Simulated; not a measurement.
# Ni4P4Tm2, PBE: a self-consistent calculation at fixed positions

Program: an electronic-structure code (development build), plane waves with its own PAW datasets. The cell is strained, with displaced atoms. It was generated, and needn't be a real material.

## Input

Lengths are in Å, energies in eV and positions fractional. Keys for the starting density, mixing and convergence are left out.

```yaml
crystal:
  lattice:
    - [-1.903042, 5.801511, 4.685948]
    - [3.822591, -0.002893, 0.010343]
    - [1.897255, 1.895152, -4.640667]
  atoms:
    - { symbol: Ni, position: [0.392661, 0.2691, 0.866539] }
    - { symbol: Ni, position: [0.877831, 0.234935, 0.371354] }
    - { symbol: Ni, position: [0.121248, 0.74929, 0.623029] }
    - { symbol: Ni, position: [0.626489, 0.74568, 0.119523] }
    - { symbol: P, position: [0.182912, 0.343741, 0.46827] }
    - { symbol: P, position: [0.698515, 0.402101, 0.934847] }
    - { symbol: P, position: [0.331417, 0.631314, 0.095926] }
    - { symbol: P, position: [0.792227, 0.612872, 0.545749] }
    - { symbol: Tm, position: [0.993298, 0.984991, 0.008769] }
    - { symbol: Tm, position: [0.496149, 0.990764, 0.509605] }
kpoints:
  mp_grid: { grid: [3, 5, 4], shift: [0.5, 0.5, 0.0] }
magnetization:
  spin_polarized: false
scf:
  occupations: { method: fermi_dirac }
  lower_state_search: "off"
hamiltonian:
  pseudopotentials: { kind: paw }
  xc: pbe
basis:
  ecutwfc: 420
```

## Result

- Free energy: -52213.4848 eV per cell, -5221.3485 eV per atom (its zero depends on the PAW datasets)
- Energy extrapolated to zero smearing: -52213.1118 eV per cell
- Valence electrons: 138
- k-points at the start of the run: 31
- Spin: not polarised

Electrons near each atom are the smooth valence density's integral over a sphere (radii in Å: Ni 1.38, P 1.39, Tm 1.40). The spheres may overlap, only waves up to 11 Å⁻¹ are summed, and the values aren't ionic charges.

| Atom | Electrons |
|---|---|
| Ni 1 | 18.28 |
| Ni 2 | 18.36 |
| Ni 3 | 18.25 |
| Ni 4 | 18.49 |
| P 5 | 5.32 |
| P 6 | 5.25 |
| P 7 | 4.92 |
| P 8 | 5.16 |
| Tm 9 | 21.02 |
| Tm 10 | 21.11 |

Long-wave Fourier components of the smooth valence density, as its integral over the cell times exp(-iG·r), in electrons:

| h k l | d, Å | Re | Im |
|---|---|---|---|
| 1 0 0 | 7.143 | -1.25 | 2.50 |
| 0 0 1 | 4.805 | -0.80 | 0.40 |
| 1 0 -1 | 4.657 | -25.1 | 7.19 |
| 2 0 0 | 3.571 | 31.8 | 1.99 |
| 0 1 0 | 3.543 | 26.8 | 2.75 |
| 1 0 1 | 3.542 | 26.4 | -0.19 |
| 1 -1 -1 | 3.530 | 26.0 | 0.28 |
| 2 0 -1 | 3.369 | 0.57 | -1.68 |
| 1 -1 0 | 3.369 | 2.67 | 0.14 |
| 0 1 1 | 3.359 | -1.74 | -0.28 |
| 1 1 0 | 3.010 | 2.95 | 2.31 |
| 2 -1 -1 | 3.000 | -0.99 | 0.87 |
| 2 -1 0 | 2.714 | -16.6 | 2.59 |
| 1 1 1 | 2.710 | -16.7 | 0.98 |

This state isn't known to be the ground state.
